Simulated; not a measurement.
# Na4Cd2Sb2S, PBE: a self-consistent calculation at fixed positions

Program: an electronic-structure code (development build), plane waves with its own PAW datasets. The cell is a crystal's, with a point defect. It was generated, and needn't be a real material.

## Input

Lengths are in Å, energies in eV and positions fractional. Keys for the starting density, mixing and convergence are left out.

```yaml
crystal:
  lattice:
    - [5.154517, -0.060596, 0.020987]
    - [-2.629736, 4.389145, -0.078377]
    - [0.042524, -0.158828, 10.380013]
  atoms:
    - { symbol: Na, position: [0.343613, 0.647464, 0.421099] }
    - { symbol: Na, position: [0.641352, 0.342263, 0.916081] }
    - { symbol: Na, position: [0.332848, 0.65857, 0.091233] }
    - { symbol: Na, position: [0.627646, 0.295469, 0.569621] }
    - { symbol: Cd, position: [0.006555, 0.005453, 0.252129] }
    - { symbol: Cd, position: [0.020393, 0.00676, 0.732325] }
    - { symbol: Sb, position: [0.337244, 0.69455, 0.746431] }
    - { symbol: Sb, position: [0.688501, 0.342418, 0.247677] }
    - { symbol: S, position: [0.94889, 0.100944, 0.493311] }
kpoints:
  mp_grid: { grid: [4, 4, 2], shift: [0.0, 0.5, 0.5] }
magnetization:
  spin_polarized: false
scf:
  occupations: { method: fermi_dirac }
  lower_state_search: "off"
hamiltonian:
  pseudopotentials: { kind: paw }
  xc: pbe
basis:
  ecutwfc: 420
```

## Result

- Free energy: -36329.0626 eV per cell, -4036.5625 eV per atom (its zero depends on the PAW datasets)
- Energy extrapolated to zero smearing: -36329.0558 eV per cell
- Valence electrons: 112
- k-points at the start of the run: 16
- Spin: not polarised

Electrons near each atom are the smooth valence density's integral over a sphere (radii in Å: Na 1.40, Cd 1.40, Sb 1.40, S 1.32). The spheres may overlap, only waves up to 11 Å⁻¹ are summed, and the values aren't ionic charges.

| Atom | Electrons |
|---|---|
| Na 1 | 8.33 |
| Na 2 | 8.22 |
| Na 3 | 8.23 |
| Na 4 | 8.35 |
| Cd 5 | 18.73 |
| Cd 6 | 18.72 |
| Sb 7 | 13.12 |
| Sb 8 | 13.13 |
| S 9 | 5.37 |

Long-wave Fourier components of the smooth valence density, as its integral over the cell times exp(-iG·r), in electrons:

| h k l | d, Å | Re | Im |
|---|---|---|---|
| 0 0 1 | 10.376 | -8.88 | -1.14 |
| 0 0 2 | 5.188 | -37.4 | -3.62 |
| 1 -1 0 | 4.482 | 9.39 | 1.62 |
| 1 0 0 | 4.390 | 8.27 | -2.11 |
| 0 1 0 | 4.356 | 10.9 | -3.75 |
| 1 -1 1 | 4.149 | -6.98 | -5.01 |
| 1 -1 -1 | 4.082 | -0.22 | -3.76 |
| 0 1 -1 | 4.061 | 1.13 | -0.27 |
| 1 0 -1 | 4.056 | -14.1 | 2.04 |
| 1 0 1 | 4.030 | 5.03 | -3.03 |
| 0 1 1 | 3.973 | -13.3 | 6.56 |
| 0 0 3 | 3.459 | -1.44 | 0.23 |
| 1 -1 2 | 3.430 | -20.1 | 3.06 |
| 0 1 -2 | 3.388 | -25.1 | 0.60 |

This state isn't known to be the ground state.
